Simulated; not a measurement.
# Ca4Ni2Si6, r2SCAN: a self-consistent calculation at fixed positions

Program: an electronic-structure code (development build), plane waves with its own PAW datasets. The cell is a known structure type with other elements put in, then strained and with its atoms displaced. It was generated, and needn't be a real material.

## Input

Lengths are in Å, energies in eV and positions fractional. Keys for the starting density, mixing and convergence are left out.

```yaml
crystal:
  lattice:
    - [3.873975, 6.747566, -0.000199]
    - [-3.92828, 6.778919, 0.009718]
    - [-0.005196, 0.002879, 4.061052]
  atoms:
    - { symbol: Ca, position: [0.523195, 0.507662, 0.935068] }
    - { symbol: Ca, position: [0.501581, 0.007022, 0.047612] }
    - { symbol: Ca, position: [0.009455, 0.467352, 0.989788] }
    - { symbol: Ni, position: [0.333785, 0.358155, 0.509217] }
    - { symbol: Ni, position: [0.659026, 0.654391, 0.52764] }
    - { symbol: Si, position: [0.142682, 0.168089, 0.478882] }
    - { symbol: Si, position: [0.838248, 0.325595, 0.498237] }
    - { symbol: Si, position: [0.672349, 0.176338, 0.505567] }
    - { symbol: Si, position: [0.82056, 0.83779, 0.505398] }
    - { symbol: Si, position: [0.178275, 0.669658, 0.514239] }
    - { symbol: Si, position: [0.316281, 0.856488, 0.492463] }
    - { symbol: Ca, position: [0.990929, 0.01602, 0.029989] }
kpoints:
  mp_grid: { grid: [3, 3, 5], shift: [0.0, 0.0, 0.0] }
magnetization:
  spin_polarized: false
scf:
  occupations: { method: fermi_dirac }
  lower_state_search: "off"
hamiltonian:
  pseudopotentials: { kind: paw }
  xc: r2scan
basis:
  ecutwfc: 500
```

## Result

- Free energy: -22815.8447 eV per cell, -1901.3204 eV per atom (its zero depends on the PAW datasets)
- Energy extrapolated to zero smearing: -22815.7821 eV per cell
- Valence electrons: 100
- k-points at the start of the run: 23
- Spin: not polarised

Electrons near each atom are the smooth valence density's integral over a sphere (radii in Å: Ca 1.40, Ni 1.38, Si 1.40). The spheres may overlap, only waves up to 11 Å⁻¹ are summed, and the values aren't ionic charges.

| Atom | Electrons |
|---|---|
| Ca 1 | 8.66 |
| Ca 2 | 8.54 |
| Ca 3 | 8.55 |
| Ni 4 | 17.92 |
| Ni 5 | 17.96 |
| Si 6 | 4.02 |
| Si 7 | 4.16 |
| Si 8 | 3.85 |
| Si 9 | 3.54 |
| Si 10 | 3.78 |
| Si 11 | 3.88 |
| Ca 12 | 8.68 |

Long-wave Fourier components of the smooth valence density, as its integral over the cell times exp(-iG·r), in electrons:

| h k l | d, Å | Re | Im |
|---|---|---|---|
| 0 1 0 | 6.782 | -16.5 | -2.26 |
| 1 1 0 | 6.763 | -8.79 | -3.25 |
| 1 0 0 | 6.735 | -14.0 | 1.06 |
| 0 0 1 | 4.061 | -16.0 | 3.34 |
| 1 2 0 | 3.917 | 25.2 | 1.09 |
| 1 -1 0 | 3.901 | 26.5 | 4.13 |
| 2 1 0 | 3.890 | 26.5 | 0.41 |
| 0 1 1 | 3.489 | 13.9 | -10.3 |
| 1 1 1 | 3.484 | 10.1 | -0.35 |
| 1 0 -1 | 3.480 | 15.9 | 4.58 |
| 0 1 -1 | 3.480 | 17.7 | 6.00 |
| 1 1 -1 | 3.479 | 6.84 | -3.53 |
| 1 0 1 | 3.475 | 12.2 | -1.95 |
| 0 2 0 | 3.391 | 11.5 | 1.02 |

This state isn't known to be the ground state.
